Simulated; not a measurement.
# O4Na2Tl2, revPBE: a self-consistent calculation at fixed positions

Program: an electronic-structure code (development build), plane waves with its own PAW datasets. The cell is strained, with displaced atoms. It was generated, and needn't be a real material.

## Input

Lengths are in Å, energies in eV and positions fractional. Keys for the starting density, mixing and convergence are left out.

```yaml
crystal:
  lattice:
    - [5.105261, 2.93049, 0.037002]
    - [-1.700474, 2.928273, 0.01639]
    - [0.016281, -1.911711, 5.513403]
  atoms:
    - { symbol: O, position: [0.11433, 0.371635, 0.728802] }
    - { symbol: O, position: [0.633965, 0.891213, 0.766486] }
    - { symbol: O, position: [0.37702, 0.08224, 0.249741] }
    - { symbol: O, position: [0.864509, 0.579748, 0.251198] }
    - { symbol: Na, position: [0.202074, 0.753027, 0.509298] }
    - { symbol: Na, position: [0.721797, 0.241814, 0.479991] }
    - { symbol: Tl, position: [0.983048, 0.983573, 0.979874] }
    - { symbol: Tl, position: [0.479561, 0.497607, 0.994149] }
kpoints:
  mp_grid: { grid: [3, 6, 3], shift: [0.5, 0.5, 0.5] }
magnetization:
  spin_polarized: false
scf:
  occupations: { method: cold, width: 0.0498 }
  lower_state_search: "off"
hamiltonian:
  pseudopotentials: { kind: paw }
  xc: revpbe
basis:
  ecutwfc: 420
```

## Result

- Free energy: -28158.7319 eV per cell, -3519.8415 eV per atom (its zero depends on the PAW datasets)
- Energy extrapolated to zero smearing: -28158.7319 eV per cell
- Valence electrons: 68
- k-points at the start of the run: 27
- Spin: not polarised

Electrons near each atom are the smooth valence density's integral over a sphere (radii in Å: O 0.95, Na 1.40, Tl 1.40). The spheres may overlap, only waves up to 11 Å⁻¹ are summed, and the values aren't ionic charges.

| Atom | Electrons |
|---|---|
| O 1 | 5.55 |
| O 2 | 5.56 |
| O 3 | 5.53 |
| O 4 | 5.53 |
| Na 5 | 8.54 |
| Na 6 | 8.49 |
| Tl 7 | 11.20 |
| Tl 8 | 11.19 |

Long-wave Fourier components of the smooth valence density, as the integral over the cell of the density times exp(-iG·r), in electrons:

| h k l | d, Å | Re | Im |
|---|---|---|---|
| 1 0 0 | 5.808 | 1.19 | 0.82 |
| 0 0 1 | 5.527 | 4.59 | 1.02 |
| 1 0 -1 | 4.375 | -3.02 | -1.41 |
| 1 0 1 | 3.714 | -0.73 | 2.15 |
| 0 1 0 | 3.246 | 0.79 | 0.15 |
| 0 1 -1 | 3.229 | 1.27 | 0.28 |
| 2 0 0 | 2.904 | 0.98 | -2.95 |
| 1 -1 0 | 2.897 | -2.12 | -1.89 |
| 1 1 -1 | 2.877 | 3.51 | -1.20 |
| 1 1 0 | 2.774 | 8.38 | 3.24 |
| 1 -1 1 | 2.770 | 8.32 | 6.65 |
| 0 0 2 | 2.764 | 8.33 | 2.70 |
| 2 0 -1 | 2.763 | 6.85 | 6.90 |
| 1 0 -2 | 2.670 | 4.30 | 0.02 |

This state isn't known to be the ground state.
